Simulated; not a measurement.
# Ir4S8Y4, r2SCAN: a self-consistent calculation at fixed positions

Program: an electronic-structure code (development build), plane waves with its own PAW datasets. The cell is a known structure type with other elements put in, then strained and with its atoms displaced. It was generated, and needn't be a real material.

## Input

Lengths are in Å, energies in eV and positions fractional. Keys for the starting density, mixing and convergence are left out.

```yaml
crystal:
  lattice:
    - [14.120469, -0.350187, -0.051651]
    - [-0.103632, 4.025797, 0.033241]
    - [-0.024153, 0.052526, 5.97091]
  atoms:
    - { symbol: Ir, position: [0.454944, 0.216975, 0.383106] }
    - { symbol: Ir, position: [0.051219, 0.739343, 0.879922] }
    - { symbol: Ir, position: [0.952176, 0.261793, 0.103439] }
    - { symbol: Ir, position: [0.56476, 0.755509, 0.616937] }
    - { symbol: S, position: [0.465287, 0.264268, 0.77253] }
    - { symbol: S, position: [0.034024, 0.726582, 0.255567] }
    - { symbol: S, position: [0.952853, 0.216025, 0.721061] }
    - { symbol: S, position: [0.53194, 0.757363, 0.242375] }
    - { symbol: "Y", position: [0.136193, 0.270204, 0.49649] }
    - { symbol: "Y", position: [0.368622, 0.752265, 0.97912] }
    - { symbol: "Y", position: [0.632951, 0.249592, 0.990577] }
    - { symbol: "Y", position: [0.868081, 0.751406, 0.503402] }
    - { symbol: S, position: [0.29039, 0.249718, 0.230605] }
    - { symbol: S, position: [0.196477, 0.72745, 0.729803] }
    - { symbol: S, position: [0.792262, 0.280498, 0.250994] }
    - { symbol: S, position: [0.707245, 0.727614, 0.783934] }
kpoints:
  mp_grid: { grid: [2, 5, 3], shift: [0.0, 0.5, 0.0] }
magnetization:
  spin_polarized: false
scf:
  occupations: { method: cold, width: 0.0108 }
  lower_state_search: "off"
hamiltonian:
  pseudopotentials: { kind: paw }
  xc: r2scan
basis:
  ecutwfc: 500
```

## Result

- Free energy: -70496.3212 eV per cell, -4406.0201 eV per atom (its zero depends on the PAW datasets)
- Energy extrapolated to zero smearing: -70496.3211 eV per cell
- Valence electrons: 160
- k-points at the start of the run: 16
- Spin: not polarised

Electrons near each atom are the smooth valence density's integral over a sphere (radii in Å: Ir 1.40, S 1.32, Y 1.40). The spheres may overlap, only waves up to 11 Å⁻¹ are summed, and the values aren't ionic charges.

| Atom | Electrons |
|---|---|
| Ir 1 | 16.00 |
| Ir 2 | 16.16 |
| Ir 3 | 16.07 |
| Ir 4 | 16.13 |
| S 5 | 5.60 |
| S 6 | 5.68 |
| S 7 | 5.62 |
| S 8 | 5.66 |
| Y 9 | 8.94 |
| Y 10 | 8.83 |
| Y 11 | 8.98 |
| Y 12 | 8.90 |
| S 13 | 5.42 |
| S 14 | 5.66 |
| S 15 | 5.46 |
| S 16 | 5.65 |

Long-wave Fourier components of the smooth valence density, as its integral over the cell times exp(-iG·r), in electrons:

| h k l | d, Å | Re | Im |
|---|---|---|---|
| 1 0 0 | 14.107 | 0.54 | 1.95 |
| 2 0 0 | 7.053 | 45.2 | -3.26 |
| 0 0 1 | 5.970 | 1.38 | 2.61 |
| 1 0 -1 | 5.512 | 17.1 | -0.77 |
| 1 0 1 | 5.484 | 14.9 | 0.19 |
| 3 0 0 | 4.702 | 0.73 | 2.38 |
| 2 0 -1 | 4.573 | -21.3 | 2.60 |
| 2 0 1 | 4.541 | 23.1 | 1.13 |
| 0 1 0 | 4.022 | -1.17 | 0.23 |
| 1 -1 0 | 3.920 | -4.32 | -0.86 |
| 1 1 0 | 3.817 | -5.47 | 0.51 |
| 3 0 -1 | 3.707 | 41.4 | -5.87 |
| 3 0 1 | 3.681 | 38.9 | -0.33 |
| 2 -1 0 | 3.572 | -13.8 | 3.33 |

This state isn't known to be the ground state.
